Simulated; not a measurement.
# HoSe2Rb, a composed functional: a self-consistent calculation at fixed positions

Program: an electronic-structure code (development build), plane waves with its own PAW datasets. The cell is a known structure type with other elements put in, at an estimated volume. It was generated, and needn't be a real material.

## Input

Lengths are in Å, energies in eV and positions fractional. Keys for the starting density, mixing and convergence are left out.

```yaml
crystal:
  lattice:
    - [2.084847, 3.611057, 0.0]
    - [-2.084847, 3.611057, 0.0]
    - [0.0, -2.407371, 7.864961]
  atoms:
    - { symbol: Ho, position: [0.5, 0.5, 0.5] }
    - { symbol: Se, position: [0.2309, 0.2309, 0.6927] }
    - { symbol: Se, position: [0.7691, 0.7691, 0.3073] }
    - { symbol: Rb, position: [0.0, 0.0, 0.0] }
kpoints:
  mp_grid: { grid: [5, 5, 3], shift: [0.0, 0.0, 0.0] }
magnetization:
  spin_polarized: false
scf:
  occupations: { method: cold, width: 0.0187 }
  lower_state_search: "off"
hamiltonian:
  pseudopotentials: { kind: paw }
  xc: { exchange: rpbe, correlation: pbe }
basis:
  ecutwfc: 420
```

## Result

- Free energy: -25558.4769 eV per cell, -6389.6192 eV per atom (its zero depends on the PAW datasets)
- Energy extrapolated to zero smearing: -25558.4764 eV per cell
- Valence electrons: 62
- k-points at the start of the run: 24
- Spin: not polarised

Electrons near each atom are the smooth valence density's integral over a sphere (radii in Å: Ho 1.40, Se 1.40, Rb 1.40). The spheres may overlap, only waves up to 11 Å⁻¹ are summed, and the values aren't ionic charges.

| Atom | Electrons |
|---|---|
| Ho 1 | 18.92 |
| Se 2 | 15.12 |
| Se 3 | 15.12 |
| Rb 4 | 7.46 |

Long-wave Fourier components of the smooth valence density, as its integral over the cell times exp(-iG·r), in electrons:

| h k l | d, Å | Re | Im |
|---|---|---|---|
| 0 0 1 | 7.865 | -22.2 | 0.00 |
| 0 0 2 | 3.933 | 2.09 | 0.00 |
| 0 1 0 | 3.570 | -7.02 | 0.00 |
| 1 1 -1 | 3.570 | -7.02 | 0.00 |
| 1 0 0 | 3.570 | -7.02 | 0.00 |
| 0 1 -1 | 3.453 | -3.47 | 0.00 |
| 1 1 0 | 3.453 | -3.47 | 0.00 |
| 1 0 -1 | 3.453 | -3.47 | 0.00 |
| 0 1 1 | 3.080 | 37.9 | 0.00 |
| 1 1 -2 | 3.080 | 37.9 | 0.00 |
| 1 0 1 | 3.080 | 37.9 | 0.00 |
| 0 1 -2 | 2.868 | 2.75 | 0.00 |
| 1 0 -2 | 2.868 | 2.75 | 0.00 |
| 1 1 1 | 2.868 | 2.75 | 0.00 |

This state isn't known to be the ground state.
